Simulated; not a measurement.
# Rh2YSi2, PBE0: a self-consistent calculation at fixed positions

Program: an electronic-structure code (development build), plane waves with its own PAW datasets. The cell is strained, with displaced atoms. It was generated, and needn't be a real material.

## Input

Lengths are in Å, energies in eV and positions fractional. Keys for the starting density, mixing and convergence are left out.

```yaml
crystal:
  lattice:
    - [0.126212, 4.040544, -0.00682]
    - [4.185333, 0.126212, -0.014632]
    - [2.173776, 2.09177, -5.005604]
  atoms:
    - { symbol: Rh, position: [0.779069, 0.231158, 0.495853] }
    - { symbol: Rh, position: [0.234045, 0.729525, 0.519512] }
    - { symbol: "Y", position: [0.019575, 0.987372, 0.974917] }
    - { symbol: Si, position: [0.376788, 0.364614, 0.254665] }
    - { symbol: Si, position: [0.597481, 0.589635, 0.778676] }
kpoints:
  mp_grid: { grid: [3, 3, 3], shift: [0, 0, 0] }
magnetization:
  spin_polarized: false
scf:
  occupations: { method: fermi_dirac }
hamiltonian:
  pseudopotentials: { kind: paw }
  xc: pbe0
basis:
  ecutwfc: 420
```

## Result

The hybrid ran on the mesh above. Its free energy and density were then corrected to a 5×5×4 mesh, by adding the change that a PBE run showed between the two meshes.

- Free energy: -17938.0665 eV per cell, -3587.6133 eV per atom (its zero depends on the PAW datasets)
- Valence electrons: 53
- k-points at the start of the run: 14
- Spin: not polarised

Electrons near each atom are the smooth valence density's integral over a sphere (radii in Å: Rh 1.40, Y 1.40, Si 1.40). The spheres may overlap, only waves up to 11 Å⁻¹ are summed, and the values aren't ionic charges.

| Atom | Electrons |
|---|---|
| Rh 1 | 16.54 |
| Rh 2 | 16.53 |
| Y 3 | 8.80 |
| Si 4 | 3.84 |
| Si 5 | 3.77 |

Long-wave Fourier components of the smooth valence density, as its integral over the cell times exp(-iG·r), in electrons:

| h k l | d, Å | Re | Im |
|---|---|---|---|
| 0 0 1 | 4.995 | -20.1 | 2.60 |
| 0 1 1 | 3.865 | 2.10 | 1.34 |
| 0 1 0 | 3.846 | 3.72 | 0.12 |
| 1 0 1 | 3.745 | 2.37 | 0.42 |
| 1 0 0 | 3.737 | 7.31 | -1.17 |
| 1 1 1 | 2.996 | -14.2 | 0.14 |
| 1 -1 0 | 2.818 | -13.4 | 2.26 |
| 0 1 2 | 2.613 | 7.56 | 1.70 |
| 0 1 -1 | 2.595 | 6.50 | 0.10 |
| 1 1 2 | 2.578 | 22.6 | 0.86 |
| 1 0 2 | 2.572 | 4.78 | 0.75 |
| 1 0 -1 | 2.564 | 0.75 | -1.08 |
| 1 1 0 | 2.561 | 22.6 | 1.34 |
| 0 0 2 | 2.497 | 20.3 | -0.19 |

This state isn't known to be the ground state.
